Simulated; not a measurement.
# Cu4Ge4Lu3, r2SCAN +U: a self-consistent calculation at fixed positions

Program: an electronic-structure code (development build), plane waves with its own PAW datasets. The cell is a known structure type with other elements put in, at an estimated volume. It was generated, and needn't be a real material.

## Input

Lengths are in Å, energies in eV and positions fractional. Keys for the starting density, mixing and convergence are left out.

```yaml
crystal:
  lattice:
    - [0.0, 0.0, 4.114763]
    - [0.0, -6.545132, 0.0]
    - [6.832008, 3.272566, -2.057381]
  atoms:
    - { symbol: Cu, position: [0.3282, 0.1402, 0.6564] }
    - { symbol: Cu, position: [0.6718, 0.8598, 0.3436] }
    - { symbol: Cu, position: [0.3282, 0.5162, 0.6564] }
    - { symbol: Cu, position: [0.6718, 0.4838, 0.3436] }
    - { symbol: Ge, position: [0.5, 0.809, 0.0] }
    - { symbol: Ge, position: [0.5, 0.191, 0.0] }
    - { symbol: Ge, position: [0.212, 0.712, 0.424] }
    - { symbol: Ge, position: [0.788, 0.288, 0.576] }
    - { symbol: Lu, position: [0.0, 0.5, 0.0] }
    - { symbol: Lu, position: [0.133, 0.133, 0.266] }
    - { symbol: Lu, position: [0.867, 0.867, 0.734] }
kpoints:
  mp_grid: { grid: [5, 3, 3], shift: [0.0, 0.0, 0.5] }
magnetization:
  spin_polarized: false
scf:
  occupations: { method: fermi_dirac, width: 0.0248 }
  lower_state_search: "off"
hamiltonian:
  pseudopotentials: { kind: paw }
  xc: r2scan
  hubbard:
    projectors: all-electron-ortho-atomic
    sites: [{ species: Cu, l: d, u_eff: 2.01 }]
basis:
  ecutwfc: 500
```

## Result

- Free energy: -87973.5982 eV per cell, -7997.5998 eV per atom (its zero depends on the PAW datasets)
- Energy extrapolated to zero smearing: -87973.5968 eV per cell
- Valence electrons: 207
- k-points at the start of the run: 16
- Spin: not polarised

Electrons near each atom are the smooth valence density's integral over a sphere (radii in Å: Cu 1.40, Ge 1.40, Lu 1.40). The spheres may overlap, only waves up to 11 Å⁻¹ are summed, and the values aren't ionic charges.

| Atom | Electrons |
|---|---|
| Cu 1 | 18.83 |
| Cu 2 | 18.83 |
| Cu 3 | 18.83 |
| Cu 4 | 18.83 |
| Ge 5 | 13.22 |
| Ge 6 | 13.22 |
| Ge 7 | 13.27 |
| Ge 8 | 13.27 |
| Lu 9 | 22.79 |
| Lu 10 | 22.93 |
| Lu 11 | 22.93 |

Eigenvalues of the Hubbard occupation matrices (for one spin):

- Cu 1 3d: 0.97 0.97 0.97 0.98 0.99
- Cu 2 3d: 0.97 0.97 0.97 0.98 0.99
- Cu 3 3d: 0.97 0.97 0.97 0.98 0.99
- Cu 4 3d: 0.97 0.97 0.97 0.98 0.99

Long-wave Fourier components of the smooth valence density, as its integral over the cell times exp(-iG·r), in electrons:

| h k l | d, Å | Re | Im |
|---|---|---|---|
| 0 0 1 | 6.832 | -18.7 | 0.00 |
| 0 1 0 | 5.903 | -1.87 | 0.00 |
| 0 1 -1 | 5.903 | -1.87 | 0.00 |
| 1 0 -1 | 3.940 | -1.49 | 0.00 |
| 1 0 0 | 3.940 | -1.49 | 0.00 |
| 0 1 1 | 3.739 | -3.94 | 0.00 |
| 0 1 -2 | 3.739 | -3.94 | 0.00 |
| 1 1 -1 | 3.483 | 13.5 | 0.00 |
| 1 -1 0 | 3.483 | 13.5 | 0.00 |
| 0 0 2 | 3.416 | -8.53 | 0.00 |
| 0 2 -1 | 3.273 | 16.2 | 0.00 |
| 1 1 0 | 3.103 | -23.1 | 0.00 |
| 1 1 -2 | 3.103 | -23.1 | 0.00 |
| 1 -1 -1 | 3.103 | -23.1 | 0.00 |

This state isn't known to be the ground state.
